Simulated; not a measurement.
# TlHo, PBE +U: a self-consistent calculation at fixed positions

Program: an electronic-structure code (development build), plane waves with its own PAW datasets. The cell is strained, with displaced atoms. It was generated, and needn't be a real material.

## Input

Lengths are in Å, energies in eV and positions fractional. Keys for the starting density, mixing and convergence are left out.

```yaml
crystal:
  lattice:
    - [3.663165, 0.055235, 0.027079]
    - [0.055235, 3.724585, -0.073765]
    - [0.027079, -0.073765, 3.720829]
  atoms:
    - { symbol: Tl, position: [0.521851, 0.491198, 0.496087] }
    - { symbol: Ho, position: [0.998026, 0.026898, 0.023212], spin: 4.0 }
kpoints:
  mp_grid: { grid: [5, 5, 5], shift: [0.0, 0.0, 0.5] }
magnetization:
  spin_polarized: true
scf:
  occupations: { method: fermi_dirac }
hamiltonian:
  pseudopotentials: { kind: paw }
  xc: pbe
  hubbard:
    projectors: all-electron-ortho-atomic
    sites: [{ species: Ho, l: f, u_eff: 6.27 }]
basis:
  ecutwfc: 420
```

## Result

- Free energy: -22763.2962 eV per cell, -11381.6481 eV per atom (its zero depends on the PAW datasets)
- Energy extrapolated to zero smearing: -22763.2777 eV per cell
- Valence electrons: 34
- k-points at the start of the run: 63
- Spin: collinear
- Total spin moment of the cell: about 3.1 μB

Electrons near each atom are the smooth valence density's integral over a sphere (radii in Å: Tl 1.40, Ho 1.40). The spheres may overlap, only waves up to 11 Å⁻¹ are summed, and the values aren't ionic charges. The spin moments are the program's own, from other spheres that don't overlap.

| Atom | Electrons | Spin moment, μB |
|---|---|---|
| Tl 1 | 11.47 | 0.00 |
| Ho 2 | 19.09 | 3.05 |

Eigenvalues of the Hubbard occupation matrices (spin up; spin down):

- Ho 2 4f: 0.99 0.99 0.99 0.99 1.00 1.00 1.00; 0.00 0.00 0.00 0.96 0.98 0.99 0.99

Long-wave Fourier components of the smooth valence density, as its integral over the cell times exp(-iG·r), in electrons:

| h k l | d, Å | Re | Im |
|---|---|---|---|
| 0 1 0 | 3.721 | 6.81 | -3.09 |
| 0 0 1 | 3.718 | 6.86 | -2.47 |
| 1 0 0 | 3.662 | 7.06 | 1.35 |
| 0 1 -1 | 2.684 | 18.6 | -0.11 |
| 1 1 0 | 2.650 | 18.3 | -2.43 |
| 1 0 1 | 2.630 | 18.1 | -2.31 |
| 1 0 -1 | 2.589 | 17.8 | 1.00 |
| 0 1 1 | 2.579 | 17.3 | -3.32 |
| 1 -1 0 | 2.571 | 17.6 | 1.10 |
| 1 1 -1 | 2.176 | 6.21 | 0.35 |
| 1 -1 1 | 2.154 | 6.20 | 1.09 |
| 1 1 1 | 2.141 | 5.66 | -2.85 |
| 1 -1 -1 | 2.078 | 5.58 | 4.08 |
| 0 2 0 | 1.861 | 11.4 | -2.51 |

This state isn't known to be the ground state. An open f shell has many self-consistent states, and a run often ends in a higher one.
